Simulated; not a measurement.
# Sb2I6, PBE: a self-consistent calculation at fixed positions

Program: an electronic-structure code (development build), plane waves with its own PAW datasets. The cell is strained, with displaced atoms. It was generated, and needn't be a real material.

## Input

Lengths are in Å, energies in eV and positions fractional. Keys for the starting density, mixing and convergence are left out.

```yaml
crystal:
  lattice:
    - [3.865847, 6.702944, 0.020847]
    - [-3.85032, 6.693979, 0.009037]
    - [0.005824, -4.449571, 7.15753]
  atoms:
    - { symbol: Sb, position: [0.194547, 0.180218, 0.551624] }
    - { symbol: Sb, position: [0.826148, 0.812737, 0.43168] }
    - { symbol: I, position: [0.444139, 0.063824, 0.25454] }
    - { symbol: I, position: [0.731498, 0.434317, 0.237361] }
    - { symbol: I, position: [0.080645, 0.719861, 0.223115] }
    - { symbol: I, position: [0.569242, 0.907864, 0.719392] }
    - { symbol: I, position: [0.258263, 0.584591, 0.743624] }
    - { symbol: I, position: [0.910643, 0.283966, 0.779198] }
kpoints:
  mp_grid: { grid: [3, 3, 3], shift: [0.0, 0.5, 0.0] }
magnetization:
  spin_polarized: false
scf:
  occupations: { method: fermi_dirac }
  lower_state_search: "off"
hamiltonian:
  pseudopotentials: { kind: paw }
  xc: pbe
basis:
  ecutwfc: 420
```

## Result

- Free energy: -58048.7673 eV per cell, -7256.0959 eV per atom (its zero depends on the PAW datasets)
- Energy extrapolated to zero smearing: -58048.7672 eV per cell
- Valence electrons: 132
- k-points at the start of the run: 14
- Spin: not polarised

Electrons near each atom are the smooth valence density's integral over a sphere (radii in Å: Sb 1.40, I 1.40). The spheres may overlap, only waves up to 11 Å⁻¹ are summed, and the values aren't ionic charges.

| Atom | Electrons |
|---|---|
| Sb 1 | 12.77 |
| Sb 2 | 12.86 |
| I 3 | 15.07 |
| I 4 | 15.03 |
| I 5 | 15.04 |
| I 6 | 15.06 |
| I 7 | 15.02 |
| I 8 | 15.00 |

Long-wave Fourier components of the smooth valence density, as its integral over the cell times exp(-iG·r), in electrons:

| h k l | d, Å | Re | Im |
|---|---|---|---|
| 0 0 1 | 7.167 | -22.0 | -1.53 |
| 1 0 0 | 6.399 | 5.96 | 1.16 |
| 1 1 -1 | 6.387 | 8.97 | -3.73 |
| 0 1 0 | 6.378 | 4.03 | 4.18 |
| 1 1 0 | 5.697 | -20.6 | -0.93 |
| 0 1 -1 | 5.675 | -23.3 | -0.78 |
| 1 0 -1 | 5.670 | -13.6 | 1.74 |
| 1 0 1 | 4.201 | 8.51 | 1.88 |
| 0 1 1 | 4.187 | -3.23 | -2.98 |
| 1 1 -2 | 4.183 | -3.18 | -1.59 |
| 2 1 -1 | 3.869 | -15.3 | -2.41 |
| 1 2 -1 | 3.861 | -10.5 | -0.27 |
| 1 -1 0 | 3.858 | -19.9 | -1.24 |
| 1 1 1 | 3.626 | 26.1 | 0.33 |

This state isn't known to be the ground state.
